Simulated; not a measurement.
# Fe3O7ClPb4, r2SCAN: a self-consistent calculation at fixed positions

Program: an electronic-structure code (development build), plane waves with its own PAW datasets. The cell is a crystal's, with a point defect. It was generated, and needn't be a real material.

## Input

Lengths are in Å, energies in eV and positions fractional. Keys for the starting density, mixing and convergence are left out.

```yaml
crystal:
  lattice:
    - [3.983528, -0.007377, -0.066071]
    - [-0.007377, 4.029481, 0.099861]
    - [-0.258344, 0.390467, 15.893119]
  atoms:
    - { symbol: Fe, position: [0.999221, 0.997056, 0.501642] }
    - { symbol: O, position: [0.492384, 0.991054, 0.501581] }
    - { symbol: Cl, position: [0.002992, 0.004831, 0.000318] }
    - { symbol: Pb, position: [0.489283, 0.492074, 0.119445] }
    - { symbol: Pb, position: [0.498406, 0.484186, 0.879338] }
    - { symbol: Pb, position: [0.50749, 0.492872, 0.380461] }
    - { symbol: Pb, position: [0.489031, 0.4954, 0.622713] }
    - { symbol: Fe, position: [0.99631, 0.001304, 0.243162] }
    - { symbol: Fe, position: [0.987397, 0.998775, 0.757616] }
    - { symbol: O, position: [0.994135, 0.003797, 0.370175] }
    - { symbol: O, position: [0.002949, 0.010588, 0.631481] }
    - { symbol: O, position: [0.986657, 0.499796, 0.216889] }
    - { symbol: O, position: [0.498716, 0.998486, 0.215824] }
    - { symbol: O, position: [0.003026, 0.507175, 0.786653] }
    - { symbol: O, position: [0.491005, 0.00654, 0.786902] }
kpoints:
  mp_grid: { grid: [5, 5, 2], shift: [0.5, 0.5, 0.5] }
magnetization:
  spin_polarized: false
scf:
  occupations: { method: fermi_dirac, width: 0.0629 }
  lower_state_search: "off"
hamiltonian:
  pseudopotentials: { kind: paw }
  xc: r2scan
basis:
  ecutwfc: 500
```

## Result

- Free energy: -66198.2681 eV per cell, -4413.2179 eV per atom (its zero depends on the PAW datasets)
- Energy extrapolated to zero smearing: -66198.1516 eV per cell
- Valence electrons: 153
- k-points at the start of the run: 25
- Spin: not polarised

Electrons near each atom are the smooth valence density's integral over a sphere (radii in Å: Fe 1.40, O 0.95, Cl 1.28, Pb 1.40). The spheres may overlap, only waves up to 11 Å⁻¹ are summed, and the values aren't ionic charges.

| Atom | Electrons |
|---|---|
| Fe 1 | 15.64 |
| O 2 | 5.60 |
| Cl 3 | 6.18 |
| Pb 4 | 11.78 |
| Pb 5 | 11.81 |
| Pb 6 | 11.69 |
| Pb 7 | 11.69 |
| Fe 8 | 15.68 |
| Fe 9 | 15.68 |
| O 10 | 5.56 |
| O 11 | 5.57 |
| O 12 | 5.60 |
| O 13 | 5.60 |
| O 14 | 5.61 |
| O 15 | 5.61 |

Long-wave Fourier components of the smooth valence density, as its integral over the cell times exp(-iG·r), in electrons:

| h k l | d, Å | Re | Im |
|---|---|---|---|
| 0 0 1 | 15.872 | -16.2 | 0.47 |
| 0 0 2 | 7.936 | -21.8 | 0.12 |
| 0 0 3 | 5.291 | -22.3 | 0.29 |
| 0 1 0 | 4.026 | 21.3 | -2.11 |
| 1 0 0 | 3.982 | 11.0 | 0.20 |
| 0 0 4 | 3.968 | 14.0 | -0.85 |
| 0 1 1 | 3.949 | -19.0 | -0.81 |
| 1 0 -1 | 3.892 | -9.74 | -0.21 |
| 0 1 -1 | 3.857 | -19.4 | -0.88 |
| 1 0 1 | 3.833 | -8.50 | -0.40 |
| 0 1 2 | 3.664 | -5.15 | 0.00 |
| 1 0 -2 | 3.607 | -13.8 | -1.54 |
| 0 1 -2 | 3.521 | -5.88 | 0.49 |
| 1 0 2 | 3.513 | -16.8 | -1.57 |

This state isn't known to be the ground state.
